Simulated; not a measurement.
# CoO2, r2SCAN: a self-consistent calculation at fixed positions

Program: an electronic-structure code (development build), plane waves with its own PAW datasets. The cell is a known structure type with other elements put in, then strained and with its atoms displaced. It was generated, and needn't be a real material.

## Input

Lengths are in Å, energies in eV and positions fractional. Keys for the starting density, mixing and convergence are left out.

```yaml
crystal:
  lattice:
    - [-0.002117, 2.320907, 2.323056]
    - [2.32098, -0.035899, 2.356839]
    - [2.272075, 2.305785, 0.013006]
  atoms:
    - { symbol: Co, position: [0.012214, 0.971066, 0.996557] }
    - { symbol: O, position: [0.252272, 0.181838, 0.279589] }
    - { symbol: O, position: [0.719768, 0.735374, 0.778536] }
kpoints:
  mp_grid: { grid: [7, 7, 7], shift: [0.5, 0.0, 0.5] }
magnetization:
  spin_polarized: true
scf:
  occupations: { method: fermi_dirac }
hamiltonian:
  pseudopotentials: { kind: paw }
  xc: r2scan
basis:
  ecutwfc: 500
```

## Result

- Free energy: -6265.3613 eV per cell, -2088.4538 eV per atom (its zero depends on the PAW datasets)
- Energy extrapolated to zero smearing: -6265.3416 eV per cell
- Valence electrons: 29
- k-points at the start of the run: 172
- Spin: collinear
- Total spin moment of the cell: about 1.0 μB

Electrons near each atom are the smooth valence density's integral over a sphere (radii in Å: Co 1.39, O 0.95). The spheres may overlap, only waves up to 11 Å⁻¹ are summed, and the values aren't ionic charges. The spin moments are the program's own, from other spheres that don't overlap.

| Atom | Electrons | Spin moment, μB |
|---|---|---|
| Co 1 | 17.42 | 1.35 |
| O 2 | 5.66 | -0.22 |
| O 3 | 5.66 | -0.22 |

Long-wave Fourier components of the smooth valence density, as the integral over the cell of the density times exp(-iG·r), in electrons:

| h k l | d, Å | Re | Im |
|---|---|---|---|
| 0 1 0 | 2.725 | 12.9 | 2.49 |
| 1 0 0 | 2.673 | 10.8 | -0.96 |
| 1 1 1 | 2.670 | 11.1 | 1.39 |
| 0 0 1 | 2.649 | 11.6 | 0.24 |
| 1 1 0 | 2.333 | 3.92 | -1.34 |
| 1 0 1 | 2.331 | 3.59 | 0.09 |
| 0 1 1 | 2.297 | 3.41 | 1.61 |
| 0 1 -1 | 1.656 | 11.7 | 3.10 |
| 1 -1 0 | 1.654 | 11.8 | -2.75 |
| 1 2 1 | 1.653 | 11.4 | 4.16 |
| 2 1 1 | 1.642 | 12.1 | 1.47 |
| 1 0 -1 | 1.621 | 11.8 | 0.34 |
| 1 1 2 | 1.618 | 11.9 | 1.08 |
| 1 2 0 | 1.419 | 5.70 | 1.43 |

This state isn't known to be the ground state.
